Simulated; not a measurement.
# Si2Sn5Gd6, r2SCAN: a self-consistent calculation at fixed positions

Program: an electronic-structure code (development build), plane waves with its own PAW datasets. The cell is a known structure type with other elements put in, at an estimated volume. It was generated, and needn't be a real material.

## Input

Lengths are in Å, energies in eV and positions fractional. Keys for the starting density, mixing and convergence are left out.

```yaml
crystal:
  lattice:
    - [3.780282, 6.547635, 0.0]
    - [-3.780282, 6.547635, 0.0]
    - [0.0, 0.0, 6.435023]
  atoms:
    - { symbol: Si, position: [0.0, 0.0, 0.5] }
    - { symbol: Sn, position: [0.0, 0.5982, 0.0] }
    - { symbol: Sn, position: [0.5982, 0.4018, 0.0] }
    - { symbol: Sn, position: [0.4018, 0.0, 0.0] }
    - { symbol: Si, position: [0.0, 0.0, 0.0] }
    - { symbol: Sn, position: [0.3333, 0.3334, 0.5] }
    - { symbol: Sn, position: [0.6667, 0.6666, 0.5] }
    - { symbol: Gd, position: [0.2551, 0.7449, 0.2542] }
    - { symbol: Gd, position: [0.7449, 0.0, 0.7458] }
    - { symbol: Gd, position: [0.0, 0.2551, 0.2542] }
    - { symbol: Gd, position: [0.2551, 0.7449, 0.7458] }
    - { symbol: Gd, position: [0.7449, 0.0, 0.2542] }
    - { symbol: Gd, position: [0.0, 0.2551, 0.7458] }
kpoints:
  mp_grid: { grid: [3, 3, 3], shift: [0.0, 0.0, 0.5] }
magnetization:
  spin_polarized: false
scf:
  occupations: { method: gaussian, width: 0.01 }
  lower_state_search: standard
hamiltonian:
  pseudopotentials: { kind: paw }
  xc: r2scan
basis:
  ecutwfc: 500
```

## Result

- Free energy: -87497.8795 eV per cell, -6730.6061 eV per atom (its zero depends on the PAW datasets)
- Energy extrapolated to zero smearing: -87497.8793 eV per cell
- Valence electrons: 186
- k-points at the start of the run: 14 (the crystal's symmetry wasn't imposed)
- Spin: not polarised

Electrons near each atom are the smooth valence density's integral over a sphere (radii in Å: Si 1.40, Sn 1.40, Gd 1.40). The spheres may overlap, only waves up to 11 Å⁻¹ are summed, and the values aren't ionic charges.

| Atom | Electrons |
|---|---|
| Si 1 | 4.28 |
| Sn 2 | 12.34 |
| Sn 3 | 12.34 |
| Sn 4 | 12.34 |
| Si 5 | 4.15 |
| Sn 6 | 12.21 |
| Sn 7 | 12.21 |
| Gd 8 | 16.20 |
| Gd 9 | 16.20 |
| Gd 10 | 16.20 |
| Gd 11 | 16.20 |
| Gd 12 | 16.20 |
| Gd 13 | 16.20 |

Long-wave Fourier components of the smooth valence density, as its integral over the cell times exp(-iG·r), in electrons:

| h k l | d, Å | Re | Im |
|---|---|---|---|
| 0 1 0 | 6.548 | 15.8 | 0.00 |
| 1 0 0 | 6.548 | 15.8 | 0.00 |
| 1 1 0 | 6.548 | 15.8 | 0.00 |
| 0 0 1 | 6.435 | 9.65 | 0.00 |
| 0 1 1 | 4.590 | 3.26 | 0.00 |
| 0 1 -1 | 4.590 | 3.27 | 0.00 |
| 1 0 1 | 4.590 | 3.25 | 0.00 |
| 1 0 -1 | 4.590 | 3.25 | 0.00 |
| 1 1 1 | 4.590 | 3.25 | 0.00 |
| 1 1 -1 | 4.590 | 3.25 | 0.00 |
| 1 -1 0 | 3.780 | -15.7 | 31.0 |
| 1 2 0 | 3.780 | -15.7 | 31.0 |
| 2 1 0 | 3.780 | -15.7 | -31.0 |
| 0 2 0 | 3.274 | -13.4 | 0.00 |

This state isn't known to be the ground state.
